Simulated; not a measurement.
# ReN2Te6, BLYP with spin-orbit coupling: a self-consistent calculation at fixed positions

Program: an electronic-structure code (development build), plane waves with its own PAW datasets. The cell is a known structure type with other elements put in, at an estimated volume. It was generated, and needn't be a real material.

## Input

Lengths are in Å, energies in eV and positions fractional. Keys for the starting density, mixing and convergence are left out.

```yaml
crystal:
  lattice:
    - [4.043192, 7.003011, 0.0]
    - [-4.043192, 7.003011, 0.0]
    - [0.0, 0.0, 6.291651]
  atoms:
    - { symbol: Re, position: [0.0, 0.0, 0.0] }
    - { symbol: "N", position: [0.6667, 0.6666, 0.703] }
    - { symbol: "N", position: [0.3333, 0.3334, 0.297] }
    - { symbol: Te, position: [0.3126, 0.8437, 0.2324] }
    - { symbol: Te, position: [0.8437, 0.3126, 0.2324] }
    - { symbol: Te, position: [0.8437, 0.8437, 0.2324] }
    - { symbol: Te, position: [0.1563, 0.1563, 0.7676] }
    - { symbol: Te, position: [0.1563, 0.6874, 0.7676] }
    - { symbol: Te, position: [0.6874, 0.1563, 0.7676] }
kpoints:
  mp_grid: { grid: [3, 3, 3], shift: [0.0, 0.0, 0.0] }
magnetization:
  noncollinear: true
  spin_orbit: true
scf:
  occupations: { method: fermi_dirac }
hamiltonian:
  pseudopotentials: { kind: paw_fr }
  xc: blyp
basis:
  ecutwfc: 420
```

## Result

- Free energy: -53674.5004 eV per cell, -5963.8334 eV per atom (its zero depends on the PAW datasets)
- Energy extrapolated to zero smearing: -53674.1438 eV per cell
- Valence electrons: 121
- k-points at the start of the run: 10
- Spin: spinor wavefunctions, with every site's spin moment under 0.01 μB

Electrons near each atom are the smooth valence density's integral over a sphere (radii in Å: Re 1.40, N 1.02, Te 1.40). The spheres may overlap, only waves up to 11 Å⁻¹ are summed, and the values aren't ionic charges.

| Atom | Electrons |
|---|---|
| Re 1 | 13.73 |
| N 2 | 4.09 |
| N 3 | 4.09 |
| Te 4 | 13.94 |
| Te 5 | 13.94 |
| Te 6 | 13.94 |
| Te 7 | 13.94 |
| Te 8 | 13.94 |
| Te 9 | 13.94 |

Long-wave Fourier components of the smooth valence density, as its integral over the cell times exp(-iG·r), in electrons:

| h k l | d, Å | Re | Im |
|---|---|---|---|
| 0 1 0 | 7.003 | 29.1 | 0.00 |
| 1 1 0 | 7.003 | 29.1 | 0.00 |
| 1 0 0 | 7.003 | 29.1 | 0.00 |
| 0 0 1 | 6.292 | 19.3 | 0.00 |
| 0 1 1 | 4.680 | 25.8 | 0.00 |
| 0 1 -1 | 4.680 | 3.55 | 0.00 |
| 1 1 1 | 4.680 | 3.55 | 0.00 |
| 1 1 -1 | 4.680 | 25.8 | 0.00 |
| 1 0 1 | 4.680 | 25.8 | 0.00 |
| 1 0 -1 | 4.680 | 3.55 | 0.00 |
| 1 2 0 | 4.043 | -3.58 | 0.00 |
| 1 -1 0 | 4.043 | -3.58 | 0.00 |
| 2 1 0 | 4.043 | -3.58 | 0.00 |
| 0 2 0 | 3.502 | -25.1 | 0.00 |

This state isn't known to be the ground state.
